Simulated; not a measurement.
# WSr2O6Co, PBE: a self-consistent calculation at fixed positions

Program: an electronic-structure code (development build), plane waves with its own PAW datasets. The cell matches entry 1541622 of the Crystallography Open Database, at 1.003 times its volume per atom.

## Input

Lengths are in Å, energies in eV and positions fractional. Keys for the starting density, mixing and convergence are left out.

```yaml
crystal:
  lattice:
    - [0.0, 3.956196, 3.956196]
    - [3.956196, 0.0, 3.956196]
    - [3.956196, 3.956196, 0.0]
  atoms:
    - { symbol: W, position: [0.0, 0.0, 0.0] }
    - { symbol: Sr, position: [0.25, 0.25, 0.25] }
    - { symbol: Sr, position: [0.75, 0.75, 0.75] }
    - { symbol: O, position: [0.75, 0.25, 0.25] }
    - { symbol: O, position: [0.25, 0.75, 0.25] }
    - { symbol: O, position: [0.25, 0.75, 0.75] }
    - { symbol: O, position: [0.75, 0.25, 0.75] }
    - { symbol: O, position: [0.25, 0.25, 0.75] }
    - { symbol: O, position: [0.75, 0.75, 0.25] }
    - { symbol: Co, position: [0.5, 0.5, 0.5] }
kpoints:
  mp_grid: { grid: [4, 4, 4], shift: [0.0, 0.0, 0.0] }
magnetization:
  spin_polarized: false
scf:
  occupations: { method: fermi_dirac }
  lower_state_search: "off"
hamiltonian:
  pseudopotentials: { kind: paw }
  xc: pbe
basis:
  ecutwfc: 420
```

## Result

- Free energy: -26011.6770 eV per cell, -2601.1677 eV per atom (its zero depends on the PAW datasets)
- Energy extrapolated to zero smearing: -26011.6136 eV per cell
- Valence electrons: 87
- k-points at the start of the run: 8
- Spin: not polarised

Electrons near each atom are the smooth valence density's integral over a sphere (radii in Å: W 1.40, Sr 1.40, O 0.95, Co 1.39). The spheres may overlap, only waves up to 11 Å⁻¹ are summed, and the values aren't ionic charges.

| Atom | Electrons |
|---|---|
| W 1 | 13.08 |
| Sr 2 | 8.02 |
| Sr 3 | 8.02 |
| O 4 | 5.71 |
| O 5 | 5.71 |
| O 6 | 5.71 |
| O 7 | 5.71 |
| O 8 | 5.71 |
| O 9 | 5.71 |
| Co 10 | 17.26 |

Long-wave Fourier components of the smooth valence density, as its integral over the cell times exp(-iG·r), in electrons:

| h k l | d, Å | Re | Im |
|---|---|---|---|
| 0 0 1 | 4.568 | -4.54 | 0.00 |
| 0 1 0 | 4.568 | -4.54 | 0.00 |
| 1 0 0 | 4.568 | -4.54 | 0.00 |
| 1 1 1 | 4.568 | -4.54 | 0.00 |
| 0 1 1 | 3.956 | 21.2 | 0.00 |
| 1 0 1 | 3.956 | 21.2 | 0.00 |
| 1 1 0 | 3.956 | 21.2 | 0.00 |
| 1 1 2 | 2.797 | 18.5 | 0.00 |
| 1 2 1 | 2.797 | 18.5 | 0.00 |
| 1 -1 0 | 2.797 | 18.5 | 0.00 |
| 2 1 1 | 2.797 | 18.5 | 0.00 |
| 0 1 -1 | 2.797 | 18.5 | 0.00 |
| 1 0 -1 | 2.797 | 18.5 | 0.00 |
| 0 1 2 | 2.386 | -5.67 | 0.00 |

This state isn't known to be the ground state.
